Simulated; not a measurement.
# TbB2Co3, r2SCAN +U: a self-consistent calculation at fixed positions

Program: an electronic-structure code (development build), plane waves with its own PAW datasets. The cell matches entry 1510624 of the Crystallography Open Database, at 1.015 times its volume per atom.

## Input

Lengths are in Å, energies in eV and positions fractional. Keys for the starting density, mixing and convergence are left out.

```yaml
crystal:
  lattice:
    - [5.0732, 0.0, 0.0]
    - [-2.5366, 4.393524, 0.0]
    - [0.0, 0.0, 3.025026]
  symmetry: { detect: false, time_reversal: true }
  atoms:
    - { symbol: Tb, position: [0.0, 0.0, 0.0] }
    - { symbol: B, position: [0.3333, 0.6667, 0.0] }
    - { symbol: B, position: [0.6666, 0.3333, 0.0] }
    - { symbol: Co, position: [0.5, 0.0, 0.5] }
    - { symbol: Co, position: [0.5, 0.5, 0.5] }
    - { symbol: Co, position: [0.0, 0.5, 0.5] }
kpoints:
  mp_grid: { grid: [4, 4, 6], shift: [0.0, 0.0, 0.5] }
magnetization:
  spin_polarized: false
scf:
  occupations: { method: fermi_dirac }
hamiltonian:
  pseudopotentials: { kind: paw }
  xc: r2scan
  hubbard:
    projectors: all-electron-ortho-atomic
    sites:
      - { species: Co, l: d, u_eff: 1.07 }
      - { species: Tb, l: f, u_eff: 5.87 }
basis:
  ecutwfc: 500
```

## Result

- Free energy: -25657.8867 eV per cell, -4276.3145 eV per atom (its zero depends on the PAW datasets)
- Energy extrapolated to zero smearing: -25657.8356 eV per cell
- Valence electrons: 76
- k-points at the start of the run: 48
- Spin: not polarised

Electrons near each atom are the smooth valence density's integral over a sphere (radii in Å: Tb 1.40, B 1.15, Co 1.39). The spheres may overlap, only waves up to 11 Å⁻¹ are summed, and the values aren't ionic charges.

| Atom | Electrons |
|---|---|
| Tb 1 | 16.77 |
| B 2 | 2.89 |
| B 3 | 2.89 |
| Co 4 | 17.30 |
| Co 5 | 17.30 |
| Co 6 | 17.30 |

Eigenvalues of the Hubbard occupation matrices (for one spin):

- Tb 1 4f: 0.01 0.01 0.01 1.00 1.00 1.00 1.00
- Co 4 3d: 0.69 0.70 0.77 0.88 0.90
- Co 5 3d: 0.69 0.70 0.77 0.88 0.90
- Co 6 3d: 0.69 0.70 0.77 0.88 0.90

Long-wave Fourier components of the smooth valence density, as its integral over the cell times exp(-iG·r), in electrons:

| h k l | d, Å | Re | Im |
|---|---|---|---|
| 0 1 0 | 4.394 | -2.18 | 0.00 |
| 1 0 0 | 4.394 | -2.18 | 0.00 |
| 1 -1 0 | 4.394 | -2.18 | 0.00 |
| 0 0 1 | 3.025 | -23.8 | 0.00 |
| 1 1 0 | 2.537 | 0.30 | 0.00 |
| 1 -2 0 | 2.537 | 0.30 | 0.00 |
| 2 -1 0 | 2.537 | 0.30 | 0.00 |
| 0 1 1 | 2.492 | 20.1 | 0.00 |
| 0 1 -1 | 2.492 | 20.1 | 0.00 |
| 1 0 1 | 2.492 | 20.1 | 0.00 |
| 1 0 -1 | 2.492 | 20.1 | 0.00 |
| 1 -1 1 | 2.492 | 20.1 | 0.00 |
| 1 -1 -1 | 2.492 | 20.1 | 0.00 |
| 0 2 0 | 2.197 | 38.7 | 0.00 |

This state isn't known to be the ground state.
